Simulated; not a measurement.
# Te4S8Se, PBE: a self-consistent calculation at fixed positions

Program: an electronic-structure code (development build), plane waves with its own PAW datasets. The cell is a crystal's, with a point defect. It was generated, and needn't be a real material.

## Input

Lengths are in Å, energies in eV and positions fractional. Keys for the starting density, mixing and convergence are left out.

```yaml
crystal:
  lattice:
    - [6.016202, 0.003027, -0.082557]
    - [0.003069, 6.14168, -0.100745]
    - [-0.110701, -0.133226, 8.113537]
  atoms:
    - { symbol: Te, position: [0.003806, 0.048706, 0.977204] }
    - { symbol: Te, position: [0.47492, 0.022454, 0.503884] }
    - { symbol: Te, position: [0.503111, 0.48114, 0.948473] }
    - { symbol: Te, position: [0.044729, 0.512418, 0.487639] }
    - { symbol: S, position: [0.391547, 0.369211, 0.434578] }
    - { symbol: S, position: [0.054045, 0.643288, 0.917589] }
    - { symbol: S, position: [0.933262, 0.129123, 0.61268] }
    - { symbol: S, position: [0.621423, 0.863316, 0.0866] }
    - { symbol: S, position: [0.5831, 0.573761, 0.537437] }
    - { symbol: S, position: [0.910544, 0.372533, 0.08505] }
    - { symbol: S, position: [0.084142, 0.88234, 0.40894] }
    - { symbol: S, position: [0.436433, 0.101125, 0.912958] }
    - { symbol: Se, position: [0.848175, 0.144257, 0.250753] }
kpoints:
  mp_grid: { grid: [3, 3, 3], shift: [0.0, 0.0, 0.5] }
magnetization:
  spin_polarized: true
scf:
  occupations: { method: fermi_dirac, width: 0.0183 }
hamiltonian:
  pseudopotentials: { kind: paw }
  xc: pbe
total_charge: 1
basis:
  ecutwfc: 420
```

## Result

- Free energy: -40603.1291 eV per cell, -3123.3176 eV per atom (its zero depends on the PAW datasets)
- Energy extrapolated to zero smearing: -40603.1247 eV per cell
- Valence electrons: 127
- k-points at the start of the run: 14
- Spin: collinear, with every site's spin moment under 0.01 μB

Electrons near each atom are the smooth valence density's integral over a sphere (radii in Å: Te 1.40, S 1.32, Se 1.40). The spheres may overlap, only waves up to 11 Å⁻¹ are summed, and the values aren't ionic charges.

| Atom | Electrons |
|---|---|
| Te 1 | 14.23 |
| Te 2 | 14.08 |
| Te 3 | 13.97 |
| Te 4 | 14.15 |
| S 5 | 5.99 |
| S 6 | 5.21 |
| S 7 | 5.14 |
| S 8 | 5.21 |
| S 9 | 5.61 |
| S 10 | 5.86 |
| S 11 | 5.34 |
| S 12 | 5.26 |
| Se 13 | 15.46 |

Long-wave Fourier components of the smooth valence density, as its integral over the cell times exp(-iG·r), in electrons:

| h k l | d, Å | Re | Im |
|---|---|---|---|
| 0 0 1 | 8.108 | -1.14 | -9.32 |
| 0 1 0 | 6.139 | 8.04 | -18.2 |
| 1 0 0 | 6.014 | 9.24 | 7.00 |
| 0 1 -1 | 4.974 | 9.79 | 5.90 |
| 1 0 -1 | 4.895 | -9.09 | 18.5 |
| 0 1 1 | 4.819 | -5.90 | -10.7 |
| 1 0 1 | 4.769 | 13.1 | -2.46 |
| 1 1 0 | 4.297 | 13.1 | 2.30 |
| 1 -1 0 | 4.296 | -2.34 | 11.5 |
| 0 0 2 | 4.054 | 45.3 | 12.1 |
| 1 1 -1 | 3.865 | 27.0 | 0.57 |
| 1 -1 1 | 3.801 | 39.9 | 10.9 |
| 1 -1 -1 | 3.790 | 14.3 | -4.95 |
| 1 1 1 | 3.732 | 27.4 | -11.8 |

This state isn't known to be the ground state.
